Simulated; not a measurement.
# CdCo3H, PBE: a self-consistent calculation at fixed positions

Program: an electronic-structure code (development build), plane waves with its own PAW datasets. The cell is a known structure type with other elements put in, then strained and with its atoms displaced. It was generated, and needn't be a real material.

## Input

Lengths are in Å, energies in eV and positions fractional. Keys for the starting density, mixing and convergence are left out.

```yaml
crystal:
  lattice:
    - [3.855699, 0.059987, -0.018312]
    - [0.059987, 3.89544, -0.053891]
    - [-0.018312, -0.053891, 3.78791]
  atoms:
    - { symbol: Cd, position: [0.00509, 0.995982, 0.994143] }
    - { symbol: Co, position: [0.977694, 0.520691, 0.479631] }
    - { symbol: Co, position: [0.515293, 0.992245, 0.505049] }
    - { symbol: Co, position: [0.476264, 0.541791, 0.017647] }
    - { symbol: H, position: [0.504745, 0.524221, 0.511222] }
kpoints:
  mp_grid: { grid: [5, 5, 5], shift: [0.5, 0.0, 0.0] }
magnetization:
  spin_polarized: false
scf:
  occupations: { method: fermi_dirac }
  lower_state_search: "off"
hamiltonian:
  pseudopotentials: { kind: paw }
  xc: pbe
basis:
  ecutwfc: 420
```

## Result

- Free energy: -23646.8990 eV per cell, -4729.3798 eV per atom (its zero depends on the PAW datasets)
- Energy extrapolated to zero smearing: -23646.7379 eV per cell
- Valence electrons: 72
- k-points at the start of the run: 63
- Spin: not polarised

Electrons near each atom are the smooth valence density's integral over a sphere (radii in Å: Cd 1.40, Co 1.39, H 0.66). The spheres may overlap, only waves up to 11 Å⁻¹ are summed, and the values aren't ionic charges.

| Atom | Electrons |
|---|---|
| Cd 1 | 19.08 |
| Co 2 | 16.65 |
| Co 3 | 16.63 |
| Co 4 | 16.69 |
| H 5 | 0.67 |

Long-wave Fourier components of the smooth valence density, as its integral over the cell times exp(-iG·r), in electrons:

| h k l | d, Å | Re | Im |
|---|---|---|---|
| 0 1 0 | 3.893 | 1.36 | 6.70 |
| 1 0 0 | 3.854 | 0.83 | 0.76 |
| 0 0 1 | 3.787 | 0.75 | -2.27 |
| 1 1 0 | 2.782 | 1.14 | -1.14 |
| 0 1 -1 | 2.753 | 0.96 | -2.44 |
| 1 0 -1 | 2.713 | 1.49 | -4.85 |
| 1 -1 0 | 2.698 | 0.66 | 2.67 |
| 1 0 1 | 2.689 | 1.44 | -5.12 |
| 0 1 1 | 2.677 | 1.88 | 4.73 |
| 1 1 -1 | 2.271 | 41.8 | -1.83 |
| 1 1 1 | 2.214 | 40.6 | -1.26 |
| 1 -1 1 | 2.211 | 39.5 | 5.03 |
| 1 -1 -1 | 2.184 | 38.9 | 4.38 |
| 0 2 0 | 1.946 | 35.6 | -5.82 |

This state isn't known to be the ground state.
